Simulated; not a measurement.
# Mg2C2F6, r2SCAN: a self-consistent calculation at fixed positions

Program: an electronic-structure code (development build), plane waves with its own PAW datasets. The cell is a slab in vacuum. It was generated, and needn't be a real material.

## Input

Lengths are in Å, energies in eV and positions fractional. Keys for the starting density, mixing and convergence are left out.

```yaml
crystal:
  lattice:
    - [5.079651, 0.0, 0.0]
    - [-2.895772, 4.576329, 0.0]
    - [0.0, 0.0, 13.520866]
  atoms:
    - { symbol: Mg, position: [0.961874, 0.045743, 0.046691] }
    - { symbol: Mg, position: [0.297232, 0.706283, 0.238784] }
    - { symbol: C, position: [0.943802, 0.016143, 0.335215] }
    - { symbol: C, position: [0.624756, 0.3688, 0.144388] }
    - { symbol: F, position: [0.229557, 0.023595, 0.337174] }
    - { symbol: F, position: [0.957176, 0.304443, 0.33627] }
    - { symbol: F, position: [0.677945, 0.759302, 0.34054] }
    - { symbol: F, position: [0.357577, 0.381984, 0.143126] }
    - { symbol: F, position: [0.624634, 0.091991, 0.143964] }
    - { symbol: F, position: [0.899237, 0.639174, 0.146623] }
kpoints:
  mp_grid: { grid: [4, 4, 1], shift: [0.0, 0.0, 0.0] }
magnetization:
  spin_polarized: false
scf:
  occupations: { method: gaussian, width: 0.1766 }
  lower_state_search: "off"
hamiltonian:
  pseudopotentials: { kind: paw }
  xc: r2scan
basis:
  ecutwfc: 500
```

## Result

- Free energy: -9198.9759 eV per cell, -919.8976 eV per atom (its zero depends on the PAW datasets)
- Energy extrapolated to zero smearing: -9198.9022 eV per cell
- Valence electrons: 70
- k-points at the start of the run: 10
- Spin: not polarised

Electrons near each atom are the smooth valence density's integral over a sphere (radii in Å: Mg 1.40, C 1.06, F 0.96). The spheres may overlap, only waves up to 11 Å⁻¹ are summed, and the values aren't ionic charges.

| Atom | Electrons |
|---|---|
| Mg 1 | 8.68 |
| Mg 2 | 8.67 |
| C 3 | 4.73 |
| C 4 | 4.74 |
| F 5 | 6.78 |
| F 6 | 6.71 |
| F 7 | 6.88 |
| F 8 | 6.85 |
| F 9 | 6.77 |
| F 10 | 6.86 |

Long-wave Fourier components of the smooth valence density, as its integral over the cell times exp(-iG·r), in electrons:

| h k l | d, Å | Re | Im |
|---|---|---|---|
| 0 0 1 | 13.521 | 12.2 | -52.7 |
| 0 0 2 | 6.760 | -17.6 | -7.96 |
| 1 -1 0 | 4.584 | 6.02 | 4.83 |
| 0 1 0 | 4.576 | 7.65 | -0.72 |
| 0 0 3 | 4.507 | 5.33 | -8.70 |
| 1 -1 1 | 4.342 | 5.52 | -1.92 |
| 1 -1 -1 | 4.342 | -0.16 | -1.70 |
| 0 1 1 | 4.335 | 2.40 | -6.56 |
| 0 1 -1 | 4.335 | -1.87 | -2.33 |
| 1 0 0 | 4.293 | 6.82 | 1.74 |
| 1 0 1 | 4.091 | -0.58 | 1.71 |
| 1 0 -1 | 4.091 | 1.55 | 4.90 |
| 1 -1 2 | 3.794 | 3.23 | 2.18 |
| 1 -1 -2 | 3.794 | 15.9 | -3.37 |

This state isn't known to be the ground state.
